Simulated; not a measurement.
# Bi2O9PbNb2, r2SCAN: a self-consistent calculation at fixed positions

Program: an electronic-structure code (development build), plane waves with its own PAW datasets. The cell is strained, with displaced atoms. It was generated, and needn't be a real material.

## Input

Lengths are in Å, energies in eV and positions fractional. Keys for the starting density, mixing and convergence are left out.

```yaml
crystal:
  lattice:
    - [-2.724509, 2.729231, 0.000169]
    - [2.71978, -0.003937, 12.658011]
    - [2.721718, 2.726446, -0.001266]
  atoms:
    - { symbol: Bi, position: [0.215358, 0.4114, 0.827782] }
    - { symbol: Bi, position: [0.79739, 0.596082, 0.211906] }
    - { symbol: O, position: [0.196066, 0.487536, 0.287506] }
    - { symbol: O, position: [0.512306, 0.97462, 0.540022] }
    - { symbol: Pb, position: [0.92776, 0.989283, 0.014728] }
    - { symbol: O, position: [0.08351, 0.133879, 0.460061] }
    - { symbol: O, position: [0.393564, 0.838489, 0.074006] }
    - { symbol: Nb, position: [0.409083, 0.819304, 0.599442] }
    - { symbol: Nb, position: [0.56262, 0.161428, 0.412547] }
    - { symbol: O, position: [0.28972, 0.651362, 0.726458] }
    - { symbol: O, position: [0.603351, 0.363931, 0.373848] }
    - { symbol: O, position: [0.872826, 0.814021, 0.598005] }
    - { symbol: O, position: [0.599464, 0.17368, 0.960201] }
    - { symbol: O, position: [0.788824, 0.504322, 0.733381] }
kpoints:
  mp_grid: { grid: [5, 2, 5], shift: [0.5, 0.0, 0.5] }
magnetization:
  spin_polarized: false
scf:
  occupations: { method: fermi_dirac }
  lower_state_search: "off"
hamiltonian:
  pseudopotentials: { kind: paw }
  xc: r2scan
basis:
  ecutwfc: 500
```

## Result

- Free energy: -50988.2544 eV per cell, -3642.0182 eV per atom (its zero depends on the PAW datasets)
- Energy extrapolated to zero smearing: -50988.2261 eV per cell
- Valence electrons: 124
- k-points at the start of the run: 26
- Spin: not polarised

Electrons near each atom are the smooth valence density's integral over a sphere (radii in Å: Bi 1.40, O 0.95, Pb 1.40, Nb 1.40). The spheres may overlap, only waves up to 11 Å⁻¹ are summed, and the values aren't ionic charges.

| Atom | Electrons |
|---|---|
| Bi 1 | 12.76 |
| Bi 2 | 12.63 |
| O 3 | 5.77 |
| O 4 | 5.75 |
| Pb 5 | 11.84 |
| O 6 | 5.84 |
| O 7 | 5.86 |
| Nb 8 | 12.31 |
| Nb 9 | 12.14 |
| O 10 | 5.59 |
| O 11 | 5.48 |
| O 12 | 5.87 |
| O 13 | 5.88 |
| O 14 | 5.76 |

Long-wave Fourier components of the smooth valence density, as its integral over the cell times exp(-iG·r), in electrons:

| h k l | d, Å | Re | Im |
|---|---|---|---|
| 0 1 0 | 12.659 | -0.17 | 3.99 |
| 0 2 0 | 6.329 | 13.5 | 1.31 |
| 0 3 0 | 4.220 | -19.7 | -4.93 |
| 1 0 0 | 3.812 | -9.02 | 2.02 |
| 1 -1 0 | 3.812 | -8.99 | 2.09 |
| 0 0 1 | 3.809 | -8.29 | 2.27 |
| 0 1 1 | 3.808 | -10.1 | -0.23 |
| 1 1 0 | 3.508 | -4.75 | 6.84 |
| 1 -2 0 | 3.507 | 2.17 | 7.76 |
| 0 1 -1 | 3.505 | 2.55 | 0.53 |
| 0 2 1 | 3.504 | -2.80 | -1.29 |
| 0 4 0 | 3.165 | -13.8 | 4.06 |
| 1 2 0 | 3.068 | 27.9 | -1.04 |
| 1 -3 0 | 3.068 | 25.0 | 3.38 |

This state isn't known to be the ground state.
